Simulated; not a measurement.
# As2, r2SCAN: a self-consistent calculation at fixed positions

Program: an electronic-structure code (development build), plane waves with its own PAW datasets. The cell is a known structure type with other elements put in, at an estimated volume. It was generated, and needn't be a real material.

## Input

Lengths are in Å, energies in eV and positions fractional. Keys for the starting density, mixing and convergence are left out.

```yaml
crystal:
  lattice:
    - [2.944381, 0.0, 0.0]
    - [-1.472191, 2.549912, 0.0]
    - [0.0, 0.0, 4.708024]
  atoms:
    - { symbol: As, position: [0.33333, 0.66667, 0.25] }
    - { symbol: As, position: [0.66666, 0.33333, 0.75] }
kpoints:
  mp_grid: { grid: [7, 7, 4], shift: [0.0, 0.0, 0.5] }
magnetization:
  spin_polarized: false
scf:
  occupations: { method: methfessel_paxton, width: 0.0222 }
  lower_state_search: "off"
hamiltonian:
  pseudopotentials: { kind: paw }
  xc: r2scan
basis:
  ecutwfc: 500
```

## Result

- Free energy: -9727.6886 eV per cell, -4863.8443 eV per atom (its zero depends on the PAW datasets)
- Energy extrapolated to zero smearing: -9727.6885 eV per cell
- Valence electrons: 30
- k-points at the start of the run: 16
- Spin: not polarised

Electrons near each atom are the smooth valence density's integral over a sphere (radii in Å: As 1.40). The spheres may overlap, only waves up to 11 Å⁻¹ are summed, and the values aren't ionic charges.

| Atom | Electrons |
|---|---|
| As 1 | 13.88 |
| As 2 | 13.88 |

Long-wave Fourier components of the smooth valence density, as its integral over the cell times exp(-iG·r), in electrons:

| h k l | d, Å | Re | Im |
|---|---|---|---|
| 1 0 0 | 2.550 | -8.87 | 0.00 |
| 1 -1 0 | 2.550 | -8.87 | 0.00 |
| 0 1 0 | 2.550 | -8.87 | 0.00 |
| 0 0 2 | 2.354 | -16.7 | 0.00 |
| 0 1 1 | 2.242 | 13.8 | 0.00 |
| 0 1 -1 | 2.242 | -13.8 | 0.00 |
| 1 0 1 | 2.242 | -13.8 | 0.00 |
| 1 0 -1 | 2.242 | 13.8 | 0.00 |
| 1 -1 1 | 2.242 | 13.8 | 0.00 |
| 1 -1 -1 | 2.242 | -13.8 | 0.00 |
| 1 0 2 | 1.730 | 6.09 | 0.00 |
| 1 0 -2 | 1.730 | 6.09 | 0.00 |
| 1 -1 2 | 1.730 | 6.09 | 0.00 |
| 1 -1 -2 | 1.730 | 6.09 | 0.00 |

This state isn't known to be the ground state.
